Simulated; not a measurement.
# Tb2S4Cs2, PBE with on-site exact exchange: a self-consistent calculation at fixed positions

Program: an electronic-structure code (development build), plane waves with its own PAW datasets. The cell is a known structure type with other elements put in, at an estimated volume. It was generated, and needn't be a real material.

## Input

Lengths are in Å, energies in eV and positions fractional. Keys for the starting density, mixing and convergence are left out.

```yaml
crystal:
  lattice:
    - [0.0, 7.09560735, 0.0]
    - [-4.09665494, 4.73040192, 7.65579467]
    - [0.0, 4.73040192, 7.65579467]
  atoms:
    - { symbol: Tb, position: [0.0, 0.0, 0.5], spin: 6.0 }
    - { symbol: Tb, position: [0.5, 0.5, 0.0], spin: -6.0 }
    - { symbol: S, position: [0.037, 0.5, 0.1945] }
    - { symbol: S, position: [0.537, 0.0, 0.6945] }
    - { symbol: S, position: [0.463, 0.0, 0.3055] }
    - { symbol: S, position: [0.963, 0.5, 0.8055] }
    - { symbol: Cs, position: [0.0, 0.0, 0.0] }
    - { symbol: Cs, position: [0.5, 0.5, 0.5] }
kpoints:
  mp_grid: { grid: [3, 5, 5], shift: [0.5, 0.0, 0.5] }
magnetization:
  spin_polarized: true
scf:
  occupations: { method: fermi_dirac, width: 0.0116 }
hamiltonian:
  pseudopotentials: { kind: paw }
  xc: pbe
  hubbard:
    projectors: all-electron-ortho-atomic
    sites: [{ species: Tb, l: f, exx: { coeff: 0.21 } }]
basis:
  ecutwfc: 420
```

## Result

- Free energy: -34826.2099 eV per cell, -4353.2762 eV per atom (its zero depends on the PAW datasets)
- Energy extrapolated to zero smearing: -34826.2099 eV per cell
- Valence electrons: 80
- k-points at the start of the run: 38 (the crystal's symmetry wasn't imposed)
- Spin: collinear
- Total spin moment of the cell: about 0.0 μB

Electrons near each atom are the smooth valence density's integral over a sphere (radii in Å: Tb 1.40, S 1.32, Cs 1.40). The spheres may overlap, only waves up to 11 Å⁻¹ are summed, and the values aren't ionic charges. The spin moments are the program's own, from other spheres that don't overlap.

| Atom | Electrons | Spin moment, μB |
|---|---|---|
| Tb 1 | 16.62 | 6.00 |
| Tb 2 | 16.62 | -6.00 |
| S 3 | 5.40 | -0.01 |
| S 4 | 5.40 | 0.01 |
| S 5 | 5.40 | 0.01 |
| S 6 | 5.40 | -0.01 |
| Cs 7 | 6.73 | 0.00 |
| Cs 8 | 6.73 | 0.00 |

Long-wave Fourier components of the smooth valence density, as its integral over the cell times exp(-iG·r), in electrons:

| h k l | d, Å | Re | Im |
|---|---|---|---|
| 0 1 1 | 7.656 | -26.9 | 0.00 |
| 0 2 2 | 3.828 | 24.1 | 0.00 |
| 1 0 1 | 3.506 | -15.9 | 0.00 |
| 1 2 1 | 3.506 | -15.9 | 0.00 |
| 2 1 1 | 3.506 | -15.9 | 0.00 |
| 1 1 0 | 3.390 | 19.7 | 0.00 |
| 1 -1 0 | 3.390 | 19.7 | 0.00 |
| 2 2 2 | 3.390 | 19.7 | 0.00 |
| 1 1 2 | 3.018 | 38.9 | 0.00 |
| 1 3 2 | 3.018 | 38.9 | 0.00 |
| 2 0 0 | 3.018 | 38.9 | 0.00 |
| 1 0 -1 | 2.808 | -11.4 | 0.00 |
| 1 -2 -1 | 2.808 | -11.4 | 0.00 |
| 2 3 3 | 2.808 | -11.4 | 0.00 |

This state isn't known to be the ground state. An open f shell has many self-consistent states, and a run often ends in a higher one.
